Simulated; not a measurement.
# Sc4P4O16, LDA: a self-consistent calculation at fixed positions

Program: an electronic-structure code (development build), plane waves with its own PAW datasets. The cell is disordered. It was generated, and needn't be a real material.

## Input

Lengths are in Å, energies in eV and positions fractional. Keys for the starting density, mixing and convergence are left out.

```yaml
crystal:
  lattice:
    - [6.484712, -0.431329, -1.2871]
    - [-0.195286, 6.671296, -0.633851]
    - [0.033259, -1.336074, 6.81259]
  atoms:
    - { symbol: Sc, position: [0.184195, 0.443164, 0.964677] }
    - { symbol: Sc, position: [0.573791, 0.132521, 0.245532] }
    - { symbol: Sc, position: [0.284615, 0.960397, 0.781825] }
    - { symbol: Sc, position: [0.075436, 0.083312, 0.233539] }
    - { symbol: P, position: [0.90289, 0.727996, 0.887842] }
    - { symbol: P, position: [0.615801, 0.848152, 0.493931] }
    - { symbol: P, position: [0.791394, 0.548503, 0.373595] }
    - { symbol: P, position: [0.913923, 0.30771, 0.573637] }
    - { symbol: O, position: [0.056546, 0.610925, 0.612707] }
    - { symbol: O, position: [0.563096, 0.152787, 0.660326] }
    - { symbol: O, position: [0.534537, 0.44719, 0.544094] }
    - { symbol: O, position: [0.826186, 0.221841, 0.819307] }
    - { symbol: O, position: [0.466414, 0.740866, 0.179656] }
    - { symbol: O, position: [0.889552, 0.953926, 0.72618] }
    - { symbol: O, position: [0.803281, 0.337785, 0.084636] }
    - { symbol: O, position: [0.971022, 0.889073, 0.478906] }
    - { symbol: O, position: [0.095807, 0.484384, 0.319123] }
    - { symbol: O, position: [0.575521, 0.692395, 0.773404] }
    - { symbol: O, position: [0.535805, 0.304552, 0.922208] }
    - { symbol: O, position: [0.99681, 0.701839, 0.234868] }
    - { symbol: O, position: [0.692717, 0.446148, 0.78952] }
    - { symbol: O, position: [0.312387, 0.596007, 0.543202] }
    - { symbol: O, position: [0.757693, 0.025056, 0.943401] }
    - { symbol: O, position: [0.756896, 0.802842, 0.147724] }
kpoints:
  mp_grid: { grid: [3, 3, 3], shift: [0.0, 0.0, 0.0] }
magnetization:
  spin_polarized: false
scf:
  occupations: { method: fermi_dirac }
  lower_state_search: "off"
hamiltonian:
  pseudopotentials: { kind: paw }
  xc: lda
basis:
  ecutwfc: 420
```

## Result

- Free energy: -20094.8059 eV per cell, -837.2836 eV per atom (its zero depends on the PAW datasets)
- Energy extrapolated to zero smearing: -20094.6018 eV per cell
- Valence electrons: 160
- k-points at the start of the run: 14
- Spin: not polarised

Electrons near each atom are the smooth valence density's integral over a sphere (radii in Å: Sc 1.40, P 1.39, O 0.95). The spheres may overlap, only waves up to 11 Å⁻¹ are summed, and the values aren't ionic charges.

| Atom | Electrons |
|---|---|
| Sc 1 | 9.22 |
| Sc 2 | 9.34 |
| Sc 3 | 9.21 |
| Sc 4 | 9.29 |
| P 5 | 4.41 |
| P 6 | 4.26 |
| P 7 | 4.44 |
| P 8 | 4.43 |
| O 9 | 5.50 |
| O 10 | 5.40 |
| O 11 | 5.34 |
| O 12 | 5.44 |
| O 13 | 5.40 |
| O 14 | 5.48 |
| O 15 | 5.41 |
| O 16 | 5.42 |
| O 17 | 5.41 |
| O 18 | 5.36 |
| O 19 | 5.36 |
| O 20 | 5.41 |
| O 21 | 5.38 |
| O 22 | 5.30 |
| O 23 | 5.42 |
| O 24 | 5.39 |

Long-wave Fourier components of the smooth valence density, as the integral over the cell of the density times exp(-iG·r), in electrons:

| h k l | d, Å | Re | Im |
|---|---|---|---|
| 0 0 1 | 6.516 | 4.22 | 7.48 |
| 1 0 0 | 6.468 | 5.74 | 19.9 |
| 0 1 0 | 6.371 | -1.30 | 0.20 |
| 0 1 -1 | 5.456 | 0.96 | -9.70 |
| 1 0 -1 | 5.144 | 1.66 | 16.5 |
| 1 -1 0 | 4.871 | -7.35 | 0.28 |
| 1 1 -1 | 4.295 | -7.27 | -17.2 |
| 1 1 0 | 4.267 | 8.12 | 15.0 |
| 1 0 1 | 4.184 | -5.24 | -3.13 |
| 1 -1 1 | 4.056 | 3.36 | 4.20 |
| 0 1 1 | 3.991 | 7.99 | -12.1 |
| 1 -1 -1 | 3.763 | -6.32 | 6.91 |
| 0 1 -2 | 3.340 | -27.8 | -2.18 |
| 0 2 -1 | 3.281 | 0.82 | -0.50 |

This state isn't known to be the ground state.
